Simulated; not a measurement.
# P2Na2O4H8, r2SCAN: a self-consistent calculation at fixed positions

Program: an electronic-structure code (development build), plane waves with its own PAW datasets. The cell is disordered. It was generated, and needn't be a real material.

## Input

Lengths are in Å, energies in eV and positions fractional. Keys for the starting density, mixing and convergence are left out.

```yaml
crystal:
  lattice:
    - [5.469886, -0.504855, 0.313733]
    - [-0.142198, 6.27679, 0.783345]
    - [-0.016926, -1.476324, 5.591571]
  atoms:
    - { symbol: P, position: [0.708005, 0.73755, 0.469014] }
    - { symbol: P, position: [0.102445, 0.644216, 0.94227] }
    - { symbol: Na, position: [0.38514, 0.341156, 0.200943] }
    - { symbol: Na, position: [0.871927, 0.069895, 0.897474] }
    - { symbol: O, position: [0.153493, 0.978564, 0.438693] }
    - { symbol: O, position: [0.404391, 0.059041, 0.698767] }
    - { symbol: O, position: [0.894604, 0.451179, 0.236962] }
    - { symbol: O, position: [0.941802, 0.239546, 0.467186] }
    - { symbol: H, position: [0.413916, 0.346351, 0.754986] }
    - { symbol: H, position: [0.71121, 0.577655, 0.971464] }
    - { symbol: H, position: [0.428794, 0.524819, 0.608293] }
    - { symbol: H, position: [0.78271, 0.448013, 0.647423] }
    - { symbol: H, position: [0.14794, 0.470259, 0.604141] }
    - { symbol: H, position: [0.297401, 0.725133, 0.610781] }
    - { symbol: H, position: [0.297788, 0.956183, 0.971162] }
    - { symbol: H, position: [0.487328, 0.622527, 0.850141] }
kpoints:
  mp_grid: { grid: [4, 3, 3], shift: [0.0, 0.0, 0.5] }
magnetization:
  spin_polarized: false
scf:
  occupations: { method: fermi_dirac, width: 0.0203 }
  lower_state_search: "off"
hamiltonian:
  pseudopotentials: { kind: paw }
  xc: r2scan
basis:
  ecutwfc: 500
```

## Result

- Free energy: -6872.1959 eV per cell, -429.5122 eV per atom (its zero depends on the PAW datasets)
- Energy extrapolated to zero smearing: -6872.1916 eV per cell
- Valence electrons: 60
- k-points at the start of the run: 19
- Spin: not polarised

Electrons near each atom are the smooth valence density's integral over a sphere (radii in Å: P 1.39, Na 1.40, O 0.95, H 0.66). The spheres may overlap, only waves up to 11 Å⁻¹ are summed, and the values aren't ionic charges.

| Atom | Electrons |
|---|---|
| P 1 | 3.74 |
| P 2 | 3.93 |
| Na 3 | 8.14 |
| Na 4 | 8.11 |
| O 5 | 5.22 |
| O 6 | 5.26 |
| O 7 | 5.33 |
| O 8 | 5.25 |
| H 9 | 0.45 |
| H 10 | 0.48 |
| H 11 | 0.53 |
| H 12 | 0.42 |
| H 13 | 0.44 |
| H 14 | 0.45 |
| H 15 | 0.45 |
| H 16 | 0.50 |

Long-wave Fourier components of the smooth valence density, as its integral over the cell times exp(-iG·r), in electrons:

| h k l | d, Å | Re | Im |
|---|---|---|---|
| 0 1 0 | 6.241 | 2.37 | -10.9 |
| 0 0 1 | 5.720 | -3.65 | -1.57 |
| 1 0 0 | 5.460 | 7.22 | -2.04 |
| 0 1 -1 | 4.511 | 2.03 | -12.2 |
| 1 -1 0 | 4.323 | 3.18 | -1.14 |
| 1 0 1 | 4.079 | -2.39 | 0.40 |
| 0 1 1 | 3.974 | -7.80 | 12.5 |
| 1 1 0 | 3.924 | 2.42 | -3.38 |
| 1 0 -1 | 3.832 | 0.08 | 5.07 |
| 1 -1 1 | 3.702 | -4.20 | -1.45 |
| 1 1 -1 | 3.290 | 3.34 | 9.29 |
| 1 -1 -1 | 3.242 | 5.13 | 7.12 |
| 1 1 1 | 3.185 | 1.73 | 14.7 |
| 0 2 0 | 3.120 | 7.91 | -1.01 |

This state isn't known to be the ground state.
